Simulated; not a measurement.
# Pd3Sn, a composed functional: a self-consistent calculation at fixed positions

Program: an electronic-structure code (development build), plane waves with its own PAW datasets. The cell matches entry 1522849 of the Crystallography Open Database, at 1.031 times its volume per atom.

## Input

Lengths are in Å, energies in eV and positions fractional. Keys for the starting density, mixing and convergence are left out.

```yaml
crystal:
  lattice:
    - [4.11212682, 0.0, 0.0]
    - [0.0, 4.11212682, 0.0]
    - [0.0, 0.0, 3.75850412]
  atoms:
    - { symbol: Pd, position: [0.0, 0.5, 0.5] }
    - { symbol: Pd, position: [0.5, 0.0, 0.5] }
    - { symbol: Sn, position: [0.0, 0.0, 0.0] }
    - { symbol: Pd, position: [0.5, 0.5, 0.0] }
kpoints:
  mp_grid: { grid: [5, 5, 5], shift: [0.5, 0.5, 0.5] }
magnetization:
  spin_polarized: false
scf:
  occupations: { method: fermi_dirac }
  lower_state_search: "off"
hamiltonian:
  pseudopotentials: { kind: paw }
  xc:
    exchange: { pbe: { weight: 1.0, kappa: 1.132, mu: 0.1592 } }
    correlation: lyp
basis:
  ecutwfc: 420
```

## Result

- Free energy: -26750.5245 eV per cell, -6687.6311 eV per atom (its zero depends on the PAW datasets)
- Energy extrapolated to zero smearing: -26750.5027 eV per cell
- Valence electrons: 68
- k-points at the start of the run: 18
- Spin: not polarised

Electrons near each atom are the smooth valence density's integral over a sphere (radii in Å: Pd 1.40, Sn 1.40). The spheres may overlap, only waves up to 11 Å⁻¹ are summed, and the values aren't ionic charges.

| Atom | Electrons |
|---|---|
| Pd 1 | 17.42 |
| Pd 2 | 17.42 |
| Sn 3 | 12.38 |
| Pd 4 | 17.39 |

Long-wave Fourier components of the smooth valence density, as the integral over the cell of the density times exp(-iG·r), in electrons:

| h k l | d, Å | Re | Im |
|---|---|---|---|
| 0 1 0 | 4.112 | -4.05 | 0.00 |
| 1 0 0 | 4.112 | -4.05 | 0.00 |
| 0 0 1 | 3.759 | -3.94 | 0.00 |
| 1 1 0 | 2.908 | -3.46 | 0.00 |
| 1 -1 0 | 2.908 | -3.46 | 0.00 |
| 0 1 1 | 2.774 | -3.33 | 0.00 |
| 0 1 -1 | 2.774 | -3.33 | 0.00 |
| 1 0 1 | 2.774 | -3.33 | 0.00 |
| 1 0 -1 | 2.774 | -3.33 | 0.00 |
| 1 1 1 | 2.300 | 33.0 | 0.00 |
| 1 1 -1 | 2.300 | 33.0 | 0.00 |
| 1 -1 1 | 2.300 | 33.0 | 0.00 |
| 1 -1 -1 | 2.300 | 33.0 | 0.00 |
| 0 2 0 | 2.056 | 28.5 | 0.00 |

This state isn't known to be the ground state.
